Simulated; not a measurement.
# HSe, a composed functional: a self-consistent calculation at fixed positions

Program: an electronic-structure code (development build), plane waves with its own PAW datasets. The cell is a known structure type with other elements put in, at an estimated volume. It was generated, and needn't be a real material.

## Input

Lengths are in Å, energies in eV and positions fractional. Keys for the starting density, mixing and convergence are left out.

```yaml
crystal:
  lattice:
    - [0.0, 2.462861, 2.462861]
    - [2.462861, 0.0, 2.462861]
    - [2.462861, 2.462861, 0.0]
  atoms:
    - { symbol: H, position: [0.0, 0.0, 0.0] }
    - { symbol: Se, position: [0.5, 0.5, 0.5] }
kpoints:
  mp_grid: { grid: [6, 6, 6], shift: [0.0, 0.0, 0.0] }
magnetization:
  spin_polarized: false
scf:
  occupations: { method: fermi_dirac }
  lower_state_search: "off"
hamiltonian:
  pseudopotentials: { kind: paw }
  xc: { exchange: { rpbe: 0.17, pbe: 0.83 }, correlation: pbe }
basis:
  ecutwfc: 420
```

## Result

- Free energy: -5483.7423 eV per cell, -2741.8711 eV per atom (its zero depends on the PAW datasets)
- Energy extrapolated to zero smearing: -5483.7151 eV per cell
- Valence electrons: 17
- k-points at the start of the run: 16
- Spin: not polarised

Electrons near each atom are the smooth valence density's integral over a sphere (radii in Å: H 0.66, Se 1.40). The spheres may overlap, only waves up to 11 Å⁻¹ are summed, and the values aren't ionic charges.

| Atom | Electrons |
|---|---|
| H 1 | 0.42 |
| Se 2 | 14.51 |

Long-wave Fourier components of the smooth valence density, as its integral over the cell times exp(-iG·r), in electrons:

| h k l | d, Å | Re | Im |
|---|---|---|---|
| 0 1 0 | 2.844 | -9.86 | 0.00 |
| 1 0 0 | 2.844 | -9.86 | 0.00 |
| 1 1 1 | 2.844 | -9.86 | 0.00 |
| 0 0 1 | 2.844 | -9.86 | 0.00 |
| 0 1 1 | 2.463 | 9.78 | 0.00 |
| 1 0 1 | 2.463 | 9.78 | 0.00 |
| 1 1 0 | 2.463 | 9.78 | 0.00 |
| 0 1 -1 | 1.742 | 6.96 | 0.00 |
| 1 0 -1 | 1.742 | 6.96 | 0.00 |
| 1 1 2 | 1.742 | 6.96 | 0.00 |
| 1 2 1 | 1.742 | 6.96 | 0.00 |
| 1 -1 0 | 1.742 | 6.96 | 0.00 |
| 2 1 1 | 1.742 | 6.96 | 0.00 |
| 0 2 1 | 1.485 | -5.45 | 0.00 |

This state isn't known to be the ground state.
